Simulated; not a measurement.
# Ni5Nd, PBE: a self-consistent calculation at fixed positions

Program: an electronic-structure code (development build), plane waves with its own PAW datasets. The cell is a known structure type with other elements put in, then strained and with its atoms displaced. It was generated, and needn't be a real material.

## Input

Lengths are in Å, energies in eV and positions fractional. Keys for the starting density, mixing and convergence are left out.

```yaml
crystal:
  lattice:
    - [4.970408, -0.095329, 0.089082]
    - [-2.567761, 4.214557, 0.003086]
    - [0.071895, 0.044384, 3.77597]
  atoms:
    - { symbol: Ni, position: [0.334652, 0.669479, 0.984116] }
    - { symbol: Ni, position: [0.665079, 0.331296, 0.007994] }
    - { symbol: Nd, position: [0.006301, 0.991063, 0.985232] }
    - { symbol: Ni, position: [0.497983, 0.991574, 0.493557] }
    - { symbol: Ni, position: [0.497413, 0.492162, 0.488043] }
    - { symbol: Ni, position: [0.008703, 0.496113, 0.502518] }
kpoints:
  mp_grid: { grid: [4, 4, 5], shift: [0.0, 0.0, 0.5] }
magnetization:
  spin_polarized: false
scf:
  occupations: { method: fermi_dirac }
  lower_state_search: "off"
hamiltonian:
  pseudopotentials: { kind: paw }
  xc: pbe
basis:
  ecutwfc: 420
```

## Result

- Free energy: -36529.6911 eV per cell, -6088.2819 eV per atom (its zero depends on the PAW datasets)
- Energy extrapolated to zero smearing: -36529.3464 eV per cell
- Valence electrons: 104
- k-points at the start of the run: 42
- Spin: not polarised

Electrons near each atom are the smooth valence density's integral over a sphere (radii in Å: Ni 1.38, Nd 1.40). The spheres may overlap, only waves up to 11 Å⁻¹ are summed, and the values aren't ionic charges.

| Atom | Electrons |
|---|---|
| Ni 1 | 18.09 |
| Ni 2 | 18.06 |
| Nd 3 | 11.66 |
| Ni 4 | 18.10 |
| Ni 5 | 18.00 |
| Ni 6 | 18.05 |

Long-wave Fourier components of the smooth valence density, as the integral over the cell of the density times exp(-iG·r), in electrons:

| h k l | d, Å | Re | Im |
|---|---|---|---|
| 1 -1 0 | 4.341 | -22.0 | 0.39 |
| 1 0 0 | 4.192 | -22.0 | -1.67 |
| 0 1 0 | 4.164 | -21.4 | 0.23 |
| 0 0 1 | 3.773 | -6.58 | 0.03 |
| 1 -1 1 | 2.877 | 4.31 | -2.27 |
| 1 0 1 | 2.868 | 7.65 | 2.89 |
| 0 1 1 | 2.830 | 4.58 | 1.09 |
| 1 -1 -1 | 2.820 | 7.53 | -1.35 |
| 0 1 -1 | 2.763 | 7.91 | 0.11 |
| 1 0 -1 | 2.745 | 3.85 | -1.03 |
| 2 -1 0 | 2.482 | 17.1 | 0.95 |
| 1 -2 0 | 2.465 | 16.9 | 0.30 |
| 1 1 0 | 2.383 | 16.4 | 0.40 |
| 2 -2 0 | 2.170 | 26.0 | -4.17 |

This state isn't known to be the ground state. Spin polarisation was switched off, and a magnetic state may lie much lower.
